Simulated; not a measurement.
# Na2O8V2Ca2, r2SCAN: a self-consistent calculation at fixed positions

Program: an electronic-structure code (development build), plane waves with its own PAW datasets. The cell is strained, with displaced atoms. It was generated, and needn't be a real material.

## Input

Lengths are in Å, energies in eV and positions fractional. Keys for the starting density, mixing and convergence are left out.

```yaml
crystal:
  lattice:
    - [2.83387643, 4.5460297, 0.02426443]
    - [2.97657555, -4.63638269, -0.04006782]
    - [0.01921217, -0.0495195, -6.88812089]
  atoms:
    - { symbol: Na, position: [0.51277196, 0.5184795, 0.99964143] }
    - { symbol: Na, position: [0.49707139, 0.50548246, 0.49206032] }
    - { symbol: O, position: [0.22697898, 0.74444603, 0.44264957] }
    - { symbol: O, position: [0.74240601, 0.24229995, 0.95156232] }
    - { symbol: O, position: [0.74329417, 0.24866056, 0.54681854] }
    - { symbol: O, position: [0.22097773, 0.73285455, 0.06094934] }
    - { symbol: O, position: [0.7038431, 0.80278733, 0.74088413] }
    - { symbol: O, position: [0.28994136, 0.18145324, 0.25827905] }
    - { symbol: O, position: [0.80314636, 0.68991088, 0.24819242] }
    - { symbol: O, position: [0.20542563, 0.27956462, 0.74749093] }
    - { symbol: V, position: [0.86837279, 0.16085812, 0.73962691] }
    - { symbol: V, position: [0.15841251, 0.83250255, 0.22853206] }
    - { symbol: Ca, position: [0.1917461, 0.83217803, 0.75110954] }
    - { symbol: Ca, position: [0.86145972, 0.15897386, 0.25279149] }
kpoints:
  mp_grid: { grid: [4, 4, 3], shift: [0.0, 0.0, 0.5] }
magnetization:
  spin_polarized: false
scf:
  occupations: { method: gaussian, width: 0.1483 }
  lower_state_search: "off"
hamiltonian:
  pseudopotentials: { kind: paw }
  xc: r2scan
basis:
  ecutwfc: 500
```

## Result

- Free energy: -17016.9794 eV per cell, -1215.4985 eV per atom (its zero depends on the PAW datasets)
- Energy extrapolated to zero smearing: -17016.9794 eV per cell
- Valence electrons: 112
- k-points at the start of the run: 26
- Spin: not polarised

Electrons near each atom are the smooth valence density's integral over a sphere (radii in Å: Na 1.40, O 0.95, V 1.40, Ca 1.40). The spheres may overlap, only waves up to 11 Å⁻¹ are summed, and the values aren't ionic charges.

| Atom | Electrons |
|---|---|
| Na 1 | 8.49 |
| Na 2 | 8.52 |
| O 3 | 5.84 |
| O 4 | 5.72 |
| O 5 | 5.81 |
| O 6 | 6.33 |
| O 7 | 5.70 |
| O 8 | 5.75 |
| O 9 | 5.76 |
| O 10 | 5.82 |
| V 11 | 15.12 |
| V 12 | 16.70 |
| Ca 13 | 8.50 |
| Ca 14 | 8.58 |

Long-wave Fourier components of the smooth valence density, as its integral over the cell times exp(-iG·r), in electrons:

| h k l | d, Å | Re | Im |
|---|---|---|---|
| 0 0 1 | 6.888 | -0.09 | -1.21 |
| 0 1 0 | 4.978 | 3.72 | 1.45 |
| 1 0 0 | 4.841 | 6.42 | -1.75 |
| 1 -1 0 | 4.589 | -2.79 | 0.15 |
| 0 1 1 | 4.058 | 11.9 | 3.57 |
| 0 1 -1 | 4.012 | -12.0 | 1.07 |
| 1 0 -1 | 3.966 | 11.0 | 0.95 |
| 1 0 1 | 3.955 | -9.92 | -2.24 |
| 1 -1 -1 | 3.844 | 17.4 | -2.40 |
| 1 -1 1 | 3.795 | -18.9 | -1.04 |
| 0 0 2 | 3.444 | -20.0 | -2.82 |
| 1 1 0 | 2.904 | 39.6 | -2.44 |
| 0 1 2 | 2.848 | -25.6 | -1.53 |
| 0 1 -2 | 2.816 | -29.5 | 1.81 |

This state isn't known to be the ground state.
